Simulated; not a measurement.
# CaSi6, PBE: a self-consistent calculation at fixed positions

Program: an electronic-structure code (development build), plane waves with its own PAW datasets. The cell is a known structure type with other elements put in, at an estimated volume. It was generated, and needn't be a real material.

## Input

Lengths are in Å, energies in eV and positions fractional. Keys for the starting density, mixing and convergence are left out.

```yaml
crystal:
  lattice:
    - [5.124544, 0.0, 0.0]
    - [0.0, 5.124544, 0.0]
    - [0.0, 0.0, 5.124544]
  atoms:
    - { symbol: Ca, position: [0.0, 0.0, 0.0] }
    - { symbol: Si, position: [0.5, 0.5, 0.2] }
    - { symbol: Si, position: [0.5, 0.5, 0.8] }
    - { symbol: Si, position: [0.2, 0.5, 0.5] }
    - { symbol: Si, position: [0.8, 0.5, 0.5] }
    - { symbol: Si, position: [0.5, 0.2, 0.5] }
    - { symbol: Si, position: [0.5, 0.8, 0.5] }
kpoints:
  mp_grid: { grid: [4, 4, 4], shift: [0.5, 0.5, 0.5] }
magnetization:
  spin_polarized: false
scf:
  occupations: { method: fermi_dirac }
  lower_state_search: "off"
hamiltonian:
  pseudopotentials: { kind: paw }
  xc: pbe
basis:
  ecutwfc: 420
```

## Result

- Free energy: -5622.1587 eV per cell, -803.1655 eV per atom (its zero depends on the PAW datasets)
- Energy extrapolated to zero smearing: -5622.0825 eV per cell
- Valence electrons: 34
- k-points at the start of the run: 4
- Spin: not polarised

Electrons near each atom are the smooth valence density's integral over a sphere (radii in Å: Ca 1.40, Si 1.40). The spheres may overlap, only waves up to 11 Å⁻¹ are summed, and the values aren't ionic charges.

| Atom | Electrons |
|---|---|
| Ca 1 | 8.26 |
| Si 2 | 4.48 |
| Si 3 | 4.48 |
| Si 4 | 4.48 |
| Si 5 | 4.48 |
| Si 6 | 4.48 |
| Si 7 | 4.48 |

Long-wave Fourier components of the smooth valence density, as its integral over the cell times exp(-iG·r), in electrons:

| h k l | d, Å | Re | Im |
|---|---|---|---|
| 0 0 1 | 5.125 | -1.22 | 0.00 |
| 0 1 0 | 5.125 | -1.22 | 0.00 |
| 1 0 0 | 5.125 | -1.22 | 0.00 |
| 0 1 1 | 3.624 | 7.65 | 0.00 |
| 0 1 -1 | 3.624 | 7.65 | 0.00 |
| 1 0 1 | 3.624 | 7.65 | 0.00 |
| 1 0 -1 | 3.624 | 7.65 | 0.00 |
| 1 1 0 | 3.624 | 7.65 | 0.00 |
| 1 -1 0 | 3.624 | 7.65 | 0.00 |
| 1 1 1 | 2.959 | 7.28 | 0.00 |
| 1 1 -1 | 2.959 | 7.28 | 0.00 |
| 1 -1 1 | 2.959 | 7.28 | 0.00 |
| 1 -1 -1 | 2.959 | 7.28 | 0.00 |
| 0 0 2 | 2.562 | 6.60 | 0.00 |

This state isn't known to be the ground state.
